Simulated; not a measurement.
# Ag8Te4, a composed functional: a self-consistent calculation at fixed positions

Program: an electronic-structure code (development build), plane waves with its own PAW datasets. The cell matches entry 5910144 of the Crystallography Open Database, at 1.033 times its volume per atom.

## Input

Lengths are in Å, energies in eV and positions fractional. Keys for the starting density, mixing and convergence are left out.

```yaml
crystal:
  lattice:
    - [8.178778, 0.0, 0.0]
    - [0.0, 4.529163, 0.0]
    - [3.201592, 0.0, 7.568413]
  atoms:
    - { symbol: Ag, position: [0.647, 0.152, 0.371] }
    - { symbol: Ag, position: [0.853, 0.652, 0.129] }
    - { symbol: Ag, position: [0.353, 0.848, 0.629] }
    - { symbol: Ag, position: [0.147, 0.348, 0.871] }
    - { symbol: Ag, position: [0.337, 0.837, 0.995] }
    - { symbol: Ag, position: [0.163, 0.337, 0.505] }
    - { symbol: Ag, position: [0.663, 0.163, 0.005] }
    - { symbol: Ag, position: [0.837, 0.663, 0.495] }
    - { symbol: Te, position: [0.029, 0.159, 0.243] }
    - { symbol: Te, position: [0.471, 0.659, 0.257] }
    - { symbol: Te, position: [0.971, 0.841, 0.757] }
    - { symbol: Te, position: [0.529, 0.341, 0.743] }
kpoints:
  mp_grid: { grid: [3, 4, 3], shift: [0.5, 0.5, 0.5] }
magnetization:
  spin_polarized: false
scf:
  occupations: { method: fermi_dirac }
  lower_state_search: "off"
hamiltonian:
  pseudopotentials: { kind: paw }
  xc: { exchange: { rpbe: 0.21, b88: 0.79 }, correlation: pbe }
basis:
  ecutwfc: 420
```

## Result

- Free energy: -88848.4941 eV per cell, -7404.0412 eV per atom (its zero depends on the PAW datasets)
- Energy extrapolated to zero smearing: -88848.4835 eV per cell
- Valence electrons: 216
- k-points at the start of the run: 10
- Spin: not polarised

Electrons near each atom are the smooth valence density's integral over a sphere (radii in Å: Ag 1.40, Te 1.40). The spheres may overlap, only waves up to 11 Å⁻¹ are summed, and the values aren't ionic charges.

| Atom | Electrons |
|---|---|
| Ag 1 | 18.02 |
| Ag 2 | 18.02 |
| Ag 3 | 18.02 |
| Ag 4 | 18.02 |
| Ag 5 | 17.96 |
| Ag 6 | 17.96 |
| Ag 7 | 17.96 |
| Ag 8 | 17.96 |
| Te 9 | 14.09 |
| Te 10 | 14.09 |
| Te 11 | 14.09 |
| Te 12 | 14.09 |

Long-wave Fourier components of the smooth valence density, as its integral over the cell times exp(-iG·r), in electrons:

| h k l | d, Å | Re | Im |
|---|---|---|---|
| 1 0 1 | 6.833 | 27.0 | 0.00 |
| 1 0 -1 | 4.529 | -33.3 | 0.00 |
| 0 1 1 | 3.886 | 8.22 | 0.00 |
| 0 1 -1 | 3.886 | 8.22 | 0.00 |
| 1 1 0 | 3.881 | -12.2 | 0.00 |
| 1 -1 0 | 3.881 | -12.2 | 0.00 |
| 0 0 2 | 3.784 | 10.5 | 0.00 |
| 1 1 1 | 3.775 | 0.67 | 0.00 |
| 1 -1 1 | 3.775 | -0.67 | 0.00 |
| 2 0 0 | 3.766 | -0.84 | 0.00 |
| 2 0 2 | 3.417 | -14.7 | 0.00 |
| 1 1 -1 | 3.203 | 27.7 | 0.00 |
| 1 -1 -1 | 3.203 | -27.7 | 0.00 |
| 1 1 2 | 3.031 | -55.2 | 0.00 |

This state isn't known to be the ground state.
